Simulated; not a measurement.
# Rh2Ge2, r2SCAN: a self-consistent calculation at fixed positions

Program: an electronic-structure code (development build), plane waves with its own PAW datasets. The cell is a known structure type with other elements put in, at an estimated volume. It was generated, and needn't be a real material.

## Input

Lengths are in Å, energies in eV and positions fractional. Keys for the starting density, mixing and convergence are left out.

```yaml
crystal:
  lattice:
    - [1.8543219, 3.21177531, 0.0]
    - [-1.8543219, 3.21177531, 0.0]
    - [0.0, 0.0, 4.91372835]
  atoms:
    - { symbol: Rh, position: [0.0, 0.0, 0.0] }
    - { symbol: Rh, position: [0.0, 0.0, 0.5] }
    - { symbol: Ge, position: [0.3333, 0.3334, 0.25] }
    - { symbol: Ge, position: [0.6666, 0.6667, 0.75] }
kpoints:
  mp_grid: { grid: [6, 6, 4], shift: [0.0, 0.0, 0.5] }
magnetization:
  spin_polarized: false
scf:
  occupations: { method: methfessel_paxton, width: 0.1278 }
  lower_state_search: "off"
hamiltonian:
  pseudopotentials: { kind: paw }
  xc: r2scan
basis:
  ecutwfc: 500
```

## Result

- Free energy: -21437.3068 eV per cell, -5359.3267 eV per atom (its zero depends on the PAW datasets)
- Energy extrapolated to zero smearing: -21437.3065 eV per cell
- Valence electrons: 62
- k-points at the start of the run: 26
- Spin: not polarised

Electrons near each atom are the smooth valence density's integral over a sphere (radii in Å: Rh 1.40, Ge 1.40). The spheres may overlap, only waves up to 11 Å⁻¹ are summed, and the values aren't ionic charges.

| Atom | Electrons |
|---|---|
| Rh 1 | 16.89 |
| Rh 2 | 16.89 |
| Ge 3 | 13.44 |
| Ge 4 | 13.44 |

Long-wave Fourier components of the smooth valence density, as its integral over the cell times exp(-iG·r), in electrons:

| h k l | d, Å | Re | Im |
|---|---|---|---|
| 0 1 0 | 3.212 | 12.7 | 0.00 |
| 1 0 0 | 3.212 | 12.7 | 0.00 |
| 1 1 0 | 3.212 | 12.7 | 0.00 |
| 0 1 1 | 2.688 | -15.6 | 0.00 |
| 0 1 -1 | 2.688 | 15.6 | 0.00 |
| 1 0 1 | 2.688 | -15.6 | 0.00 |
| 1 0 -1 | 2.688 | 15.6 | 0.00 |
| 1 1 1 | 2.688 | 15.6 | 0.00 |
| 1 1 -1 | 2.688 | -15.6 | 0.00 |
| 0 0 2 | 2.457 | 0.51 | 0.00 |
| 0 1 2 | 1.951 | 20.0 | 0.00 |
| 0 1 -2 | 1.951 | 20.0 | 0.00 |
| 1 0 2 | 1.951 | 20.0 | 0.00 |
| 1 0 -2 | 1.951 | 20.0 | 0.00 |

This state isn't known to be the ground state.
